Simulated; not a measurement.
# Sn2Hf2Pd2, a composed functional: a self-consistent calculation at fixed positions

Program: an electronic-structure code (development build), plane waves with its own PAW datasets. The cell is strained, with displaced atoms. It was generated, and needn't be a real material.

## Input

Lengths are in Å, energies in eV and positions fractional. Keys for the starting density, mixing and convergence are left out.

```yaml
crystal:
  lattice:
    - [-3.162721, -0.011574, 3.139175]
    - [3.172259, 0.002866, 3.148713]
    - [0.014439, 6.347124, -0.008708]
  atoms:
    - { symbol: Sn, position: [0.002618, 0.983259, 0.487822] }
    - { symbol: Sn, position: [0.494075, 0.490921, 0.996267] }
    - { symbol: Hf, position: [0.998112, 0.003442, 0.010082] }
    - { symbol: Hf, position: [0.504798, 0.496295, 0.495182] }
    - { symbol: Pd, position: [0.995256, 0.492009, 0.262518] }
    - { symbol: Pd, position: [0.483951, 0.000585, 0.742162] }
kpoints:
  mp_grid: { grid: [4, 4, 3], shift: [0.0, 0.0, 0.0] }
magnetization:
  spin_polarized: false
scf:
  occupations: { method: tetrahedron }
  lower_state_search: "off"
hamiltonian:
  pseudopotentials: { kind: paw }
  xc: { exchange: r2scan, correlation: pbe }
basis:
  ecutwfc: 500
```

## Result

- Free energy: -57513.1286 eV per cell, -9585.5214 eV per atom (its zero depends on the PAW datasets)
- Valence electrons: 116
- k-points at the start of the run: 26
- Spin: not polarised

Electrons near each atom are the smooth valence density's integral over a sphere (radii in Å: Sn 1.40, Hf 1.40, Pd 1.40). The spheres may overlap, only waves up to 11 Å⁻¹ are summed, and the values aren't ionic charges.

| Atom | Electrons |
|---|---|
| Sn 1 | 12.48 |
| Sn 2 | 12.42 |
| Hf 3 | 23.84 |
| Hf 4 | 23.91 |
| Pd 5 | 17.72 |
| Pd 6 | 17.62 |

Long-wave Fourier components of the smooth valence density, as the integral over the cell of the density times exp(-iG·r), in electrons:

| h k l | d, Å | Re | Im |
|---|---|---|---|
| 0 0 1 | 6.347 | -2.10 | -2.78 |
| 0 1 0 | 4.470 | -0.03 | -1.24 |
| 1 0 0 | 4.456 | 0.08 | -0.73 |
| 0 1 1 | 3.656 | 19.6 | 23.6 |
| 1 0 -1 | 3.656 | 17.6 | 27.7 |
| 0 1 -1 | 3.652 | 20.8 | -26.5 |
| 1 0 1 | 3.638 | 21.1 | -28.6 |
| 0 0 2 | 3.174 | 28.6 | 1.23 |
| 1 -1 0 | 3.167 | 28.6 | -2.59 |
| 1 1 0 | 3.144 | 28.5 | -0.89 |
| 1 -1 -1 | 2.839 | 0.15 | 4.22 |
| 1 -1 1 | 2.829 | 2.81 | 0.32 |
| 1 1 -1 | 2.820 | 1.19 | 2.10 |
| 1 1 1 | 2.814 | 1.60 | -1.88 |

This state isn't known to be the ground state.
